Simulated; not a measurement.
# PBO4, PBEsol: a self-consistent calculation at fixed positions

Program: an electronic-structure code (development build), plane waves with its own PAW datasets. The cell is strained, with displaced atoms. It was generated, and needn't be a real material.

## Input

Lengths are in Å, energies in eV and positions fractional. Keys for the starting density, mixing and convergence are left out.

```yaml
crystal:
  lattice:
    - [0.078996, 4.181061, -0.017811]
    - [4.187946, 0.078996, -0.022836]
    - [2.150972, 2.143679, -3.255332]
  atoms:
    - { symbol: P, position: [0.002732, 0.011353, 0.982636] }
    - { symbol: B, position: [0.763192, 0.259063, 0.500702] }
    - { symbol: O, position: [0.388628, 0.282551, 0.743489] }
    - { symbol: O, position: [0.703297, 0.120556, 0.266947] }
    - { symbol: O, position: [0.858948, 0.000576, 0.728701] }
    - { symbol: O, position: [0.022701, 0.607776, 0.260814] }
kpoints:
  mp_grid: { grid: [5, 5, 6], shift: [0.0, 0.5, 0.5] }
magnetization:
  spin_polarized: false
scf:
  occupations: { method: fermi_dirac }
  lower_state_search: "off"
hamiltonian:
  pseudopotentials: { kind: paw }
  xc: pbesol
basis:
  ecutwfc: 420
```

## Result

- Free energy: -3139.1949 eV per cell, -523.1991 eV per atom (its zero depends on the PAW datasets)
- Energy extrapolated to zero smearing: -3139.1949 eV per cell
- Valence electrons: 32
- k-points at the start of the run: 75
- Spin: not polarised

Electrons near each atom are the smooth valence density's integral over a sphere (radii in Å: P 1.39, B 1.15, O 0.95). The spheres may overlap, only waves up to 11 Å⁻¹ are summed, and the values aren't ionic charges.

| Atom | Electrons |
|---|---|
| P 1 | 9.87 |
| B 2 | 6.14 |
| O 3 | 6.09 |
| O 4 | 6.00 |
| O 5 | 6.19 |
| O 6 | 6.09 |

Long-wave Fourier components of the smooth valence density, as its integral over the cell times exp(-iG·r), in electrons:

| h k l | d, Å | Re | Im |
|---|---|---|---|
| 0 1 1 | 3.531 | 5.87 | 5.91 |
| 1 0 1 | 3.523 | 4.77 | -6.14 |
| 0 1 0 | 3.497 | 5.51 | -6.62 |
| 1 0 0 | 3.497 | 4.84 | 5.95 |
| 0 0 1 | 3.235 | -1.15 | 0.16 |
| 1 1 1 | 3.014 | -0.03 | 0.67 |
| 1 -1 0 | 2.903 | -1.05 | 0.78 |
| 1 1 2 | 2.220 | 1.58 | -11.8 |
| 1 1 0 | 2.191 | 0.93 | 11.2 |
| 1 -1 -1 | 2.162 | 1.85 | -11.0 |
| 1 -1 1 | 2.159 | 0.62 | 10.4 |
| 0 2 1 | 2.093 | -6.93 | -0.24 |
| 2 0 1 | 2.089 | -7.87 | -0.94 |
| 0 1 2 | 1.925 | -1.95 | 2.04 |

This state isn't known to be the ground state.
